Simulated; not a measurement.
# Ni2S2, a composed functional: a self-consistent calculation at fixed positions

Program: an electronic-structure code (development build), plane waves with its own PAW datasets. The cell is a known structure type with other elements put in, at an estimated volume. It was generated, and needn't be a real material.

## Input

Lengths are in Å, energies in eV and positions fractional. Keys for the starting density, mixing and convergence are left out.

```yaml
crystal:
  lattice:
    - [3.603484, 0.0, 0.0]
    - [0.0, 3.603484, 0.0]
    - [0.0, 0.0, 5.281281]
  atoms:
    - { symbol: Ni, position: [0.0, 0.0, 0.0], spin: -2.0 }
    - { symbol: Ni, position: [0.5, 0.5, 0.0], spin: 2.0 }
    - { symbol: S, position: [0.0, 0.5, 0.26] }
    - { symbol: S, position: [0.5, 0.0, 0.74] }
kpoints:
  mp_grid: { grid: [5, 5, 4], shift: [0, 0, 0] }
magnetization:
  spin_polarized: true
scf:
  occupations: { method: gaussian, width: 0.091 }
hamiltonian:
  pseudopotentials: { kind: paw }
  xc: { exchange: pbe, correlation: pbe, exx: { coeff: 0.108 } }
basis:
  ecutwfc: 420
```

## Result

- Free energy: -13483.2800 eV per cell, -3370.8200 eV per atom (its zero depends on the PAW datasets)
- Energy extrapolated to zero smearing: -13483.2799 eV per cell
- Valence electrons: 48
- k-points at the start of the run: 18
- Spin: collinear
- Total spin moment of the cell: about -2.7 μB

Electrons near each atom are the smooth valence density's integral over a sphere (radii in Å: Ni 1.38, S 1.32). The spheres may overlap, only waves up to 11 Å⁻¹ are summed, and the values aren't ionic charges. The spin moments are the program's own, from other spheres that don't overlap.

| Atom | Electrons | Spin moment, μB |
|---|---|---|
| Ni 1 | 18.03 | -1.00 |
| Ni 2 | 18.03 | -0.98 |
| S 3 | 5.41 | -0.25 |
| S 4 | 5.41 | -0.25 |

Long-wave Fourier components of the smooth valence density, as the integral over the cell of the density times exp(-iG·r), in electrons:

| h k l | d, Å | Re | Im |
|---|---|---|---|
| 0 0 1 | 5.281 | 31.8 | 0.00 |
| 0 1 1 | 2.977 | -0.01 | 5.04 |
| 0 1 -1 | 2.977 | -0.01 | -5.04 |
| 1 0 1 | 2.977 | -0.01 | -5.04 |
| 1 0 -1 | 2.977 | -0.01 | 5.04 |
| 0 0 2 | 2.641 | 21.4 | 0.00 |
| 1 1 0 | 2.548 | 21.2 | 0.00 |
| 1 -1 0 | 2.548 | 21.2 | 0.00 |
| 1 1 1 | 2.295 | 23.4 | 0.00 |
| 1 1 -1 | 2.295 | 23.4 | 0.00 |
| 1 -1 1 | 2.295 | 23.4 | 0.00 |
| 1 -1 -1 | 2.295 | 23.4 | 0.00 |
| 0 1 2 | 2.130 | -0.01 | -0.14 |
| 0 1 -2 | 2.130 | -0.01 | 0.14 |

This state isn't known to be the ground state.
